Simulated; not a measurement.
# Co2Si2Sm, PBE +U with spin-orbit coupling: a self-consistent calculation at fixed positions

Program: an electronic-structure code (development build), plane waves with its own PAW datasets. The cell is a known structure type with other elements put in, at an estimated volume. It was generated, and needn't be a real material.

## Input

Lengths are in Å, energies in eV and positions fractional. Keys for the starting density, mixing and convergence are left out.

```yaml
crystal:
  lattice:
    - [0.0, 3.914509, 0.0]
    - [3.914509, 0.0, 0.0]
    - [1.957255, 1.957255, -4.824972]
  atoms:
    - { symbol: Co, position: [0.75, 0.25, 0.5] }
    - { symbol: Co, position: [0.25, 0.75, 0.5] }
    - { symbol: Si, position: [0.375, 0.375, 0.25] }
    - { symbol: Si, position: [0.625, 0.625, 0.75] }
    - { symbol: Sm, position: [0.0, 0.0, 0.0] }
kpoints:
  mp_grid: { grid: [5, 5, 4], shift: [0.5, 0.5, 0.5] }
magnetization:
  noncollinear: true
  spin_orbit: true
scf:
  occupations: { method: fermi_dirac, width: 0.0209 }
hamiltonian:
  pseudopotentials: { kind: paw_fr }
  xc: pbe
  hubbard:
    projectors: all-electron-ortho-atomic
    sites: [{ species: Sm, l: f, u: 3.94, j: 0.87 }]
basis:
  ecutwfc: 420
```

## Result

- Free energy: -19779.6271 eV per cell, -3955.9254 eV per atom (its zero depends on the PAW datasets)
- Energy extrapolated to zero smearing: -19779.6239 eV per cell
- Valence electrons: 58
- k-points at the start of the run: 30
- Spin: spinor wavefunctions, with every site's spin moment under 0.01 μB

Electrons near each atom are the smooth valence density's integral over a sphere (radii in Å: Co 1.39, Si 1.40, Sm 1.40). The spheres may overlap, only waves up to 11 Å⁻¹ are summed, and the values aren't ionic charges.

| Atom | Electrons |
|---|---|
| Co 1 | 17.08 |
| Co 2 | 17.08 |
| Si 3 | 3.85 |
| Si 4 | 3.85 |
| Sm 5 | 13.93 |

Eigenvalues of the Hubbard occupation matrices (spin and orbital together):

- Sm 5 4f: 0.01 0.01 0.01 0.01 0.01 0.01 0.01 0.01 0.93 0.93 0.95 0.95 0.95 0.95

Long-wave Fourier components of the smooth valence density, as its integral over the cell times exp(-iG·r), in electrons:

| h k l | d, Å | Re | Im |
|---|---|---|---|
| 0 0 1 | 4.825 | -17.8 | 0.00 |
| 0 1 1 | 3.627 | 7.93 | 0.00 |
| 1 0 1 | 3.627 | 7.93 | 0.00 |
| 0 1 0 | 3.627 | 7.93 | 0.00 |
| 1 0 0 | 3.627 | 7.93 | 0.00 |
| 1 1 1 | 2.768 | -14.4 | 0.00 |
| 1 -1 0 | 2.768 | -14.4 | 0.00 |
| 0 1 2 | 2.485 | 7.88 | 0.00 |
| 1 0 2 | 2.485 | 7.88 | 0.00 |
| 0 1 -1 | 2.485 | 7.88 | 0.00 |
| 1 0 -1 | 2.485 | 7.88 | 0.00 |
| 0 0 2 | 2.413 | 27.9 | 0.00 |
| 1 1 0 | 2.401 | 28.8 | 0.00 |
| 1 1 2 | 2.401 | 28.8 | 0.00 |

A later search on this cell and these settings reached a state 259 meV per atom lower, so the state above isn't the ground state. An open f shell has many self-consistent states, and a run often ends in a higher one.
